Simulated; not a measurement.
# SeRb2Cd6, RPBE: a self-consistent calculation at fixed positions

Program: an electronic-structure code (development build), plane waves with its own PAW datasets. The cell is a known structure type with other elements put in, then strained and with its atoms displaced. It was generated, and needn't be a real material.

## Input

Lengths are in Å, energies in eV and positions fractional. Keys for the starting density, mixing and convergence are left out.

```yaml
crystal:
  lattice:
    - [-0.075307, 4.665193, 4.648194]
    - [4.945605, -0.294995, 4.867882]
    - [4.832309, 4.771584, -0.181699]
  atoms:
    - { symbol: Se, position: [0.985857, 0.009801, 0.966198] }
    - { symbol: Rb, position: [0.228053, 0.252647, 0.274175] }
    - { symbol: Rb, position: [0.7578, 0.745245, 0.760425] }
    - { symbol: Cd, position: [0.767358, 0.233629, 0.235016] }
    - { symbol: Cd, position: [0.253241, 0.753692, 0.230711] }
    - { symbol: Cd, position: [0.247432, 0.760691, 0.735792] }
    - { symbol: Cd, position: [0.765061, 0.23005, 0.733807] }
    - { symbol: Cd, position: [0.236161, 0.235605, 0.771537] }
    - { symbol: Cd, position: [0.74657, 0.762631, 0.241919] }
kpoints:
  mp_grid: { grid: [3, 3, 3], shift: [0.0, 0.5, 0.5] }
magnetization:
  spin_polarized: false
scf:
  occupations: { method: fermi_dirac, width: 0.0409 }
  lower_state_search: "off"
hamiltonian:
  pseudopotentials: { kind: paw }
  xc: rpbe
basis:
  ecutwfc: 420
```

## Result

- Free energy: -61592.5876 eV per cell, -6843.6208 eV per atom (its zero depends on the PAW datasets)
- Energy extrapolated to zero smearing: -61592.5781 eV per cell
- Valence electrons: 154
- k-points at the start of the run: 14
- Spin: not polarised

Electrons near each atom are the smooth valence density's integral over a sphere (radii in Å: Se 1.40, Rb 1.40, Cd 1.40). The spheres may overlap, only waves up to 11 Å⁻¹ are summed, and the values aren't ionic charges.

| Atom | Electrons |
|---|---|
| Se 1 | 15.93 |
| Rb 2 | 7.55 |
| Rb 3 | 7.56 |
| Cd 4 | 18.82 |
| Cd 5 | 18.76 |
| Cd 6 | 18.84 |
| Cd 7 | 18.97 |
| Cd 8 | 18.88 |
| Cd 9 | 18.83 |

Long-wave Fourier components of the smooth valence density, as its integral over the cell times exp(-iG·r), in electrons:

| h k l | d, Å | Re | Im |
|---|---|---|---|
| 0 1 0 | 5.876 | 22.4 | -0.64 |
| 0 0 1 | 5.700 | 16.8 | 2.91 |
| 1 0 0 | 5.530 | 19.7 | 1.18 |
| 1 1 1 | 5.418 | 13.8 | 3.27 |
| 0 1 1 | 4.924 | 34.4 | 3.89 |
| 1 0 1 | 4.851 | 34.0 | 4.89 |
| 1 1 0 | 4.836 | 34.9 | -3.46 |
| 0 1 -1 | 3.575 | -7.81 | -3.90 |
| 1 -1 0 | 3.523 | -7.31 | 8.68 |
| 1 2 1 | 3.460 | -7.99 | 3.14 |
| 1 0 -1 | 3.441 | -7.75 | -3.70 |
| 1 1 2 | 3.392 | -8.04 | -7.89 |
| 2 1 1 | 3.292 | -8.17 | 0.68 |
| 1 -1 1 | 3.031 | 15.5 | 4.03 |

This state isn't known to be the ground state.
